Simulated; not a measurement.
# In2ZnSe4, PBE: a self-consistent calculation at fixed positions

Program: an electronic-structure code (development build), plane waves with its own PAW datasets. The cell is a known structure type with other elements put in, at an estimated volume. It was generated, and needn't be a real material.

## Input

Lengths are in Å, energies in eV and positions fractional. Keys for the starting density, mixing and convergence are left out.

```yaml
crystal:
  lattice:
    - [0.0, 5.780741, 0.0]
    - [5.780741, 0.0, 0.0]
    - [2.89037, 2.89037, -5.778852]
  atoms:
    - { symbol: In, position: [0.5, 0.5, 0.0] }
    - { symbol: In, position: [0.75, 0.25, 0.5] }
    - { symbol: Zn, position: [0.0, 0.0, 0.0] }
    - { symbol: Se, position: [0.375, 0.375, 0.75] }
    - { symbol: Se, position: [0.625, 0.125, 0.25] }
    - { symbol: Se, position: [0.875, 0.875, 0.75] }
    - { symbol: Se, position: [0.125, 0.625, 0.25] }
kpoints:
  mp_grid: { grid: [4, 4, 3], shift: [0.0, 0.0, 0.0] }
magnetization:
  spin_polarized: false
scf:
  occupations: { method: gaussian, width: 0.0298 }
  lower_state_search: "off"
hamiltonian:
  pseudopotentials: { kind: paw }
  xc: pbe
basis:
  ecutwfc: 420
```

## Result

- Free energy: -36394.5881 eV per cell, -5199.2269 eV per atom (its zero depends on the PAW datasets)
- Energy extrapolated to zero smearing: -36394.5881 eV per cell
- Valence electrons: 102
- k-points at the start of the run: 26
- Spin: not polarised

Electrons near each atom are the smooth valence density's integral over a sphere (radii in Å: In 1.40, Zn 1.40, Se 1.40). The spheres may overlap, only waves up to 11 Å⁻¹ are summed, and the values aren't ionic charges.

| Atom | Electrons |
|---|---|
| In 1 | 11.63 |
| In 2 | 11.63 |
| Zn 3 | 11.20 |
| Se 4 | 15.11 |
| Se 5 | 15.11 |
| Se 6 | 15.11 |
| Se 7 | 15.11 |

Long-wave Fourier components of the smooth valence density, as its integral over the cell times exp(-iG·r), in electrons:

| h k l | d, Å | Re | Im |
|---|---|---|---|
| 0 0 1 | 5.779 | 10.6 | 0.00 |
| 0 1 0 | 5.170 | -0.05 | -10.3 |
| 0 1 1 | 5.170 | -0.05 | 10.3 |
| 1 0 0 | 5.170 | -0.05 | 10.3 |
| 1 0 1 | 5.170 | -0.05 | -10.3 |
| 1 1 1 | 4.088 | 9.46 | 0.00 |
| 1 -1 0 | 4.088 | 9.46 | 0.00 |
| 1 1 0 | 3.337 | 25.3 | 46.6 |
| 1 1 2 | 3.337 | 25.3 | -46.6 |
| 1 -1 1 | 3.337 | 25.3 | 46.6 |
| 1 -1 -1 | 3.337 | 25.3 | -46.6 |
| 0 1 2 | 3.206 | 0.78 | -7.78 |
| 0 1 -1 | 3.206 | 0.78 | 7.78 |
| 1 0 2 | 3.206 | 0.78 | 7.78 |

This state isn't known to be the ground state.
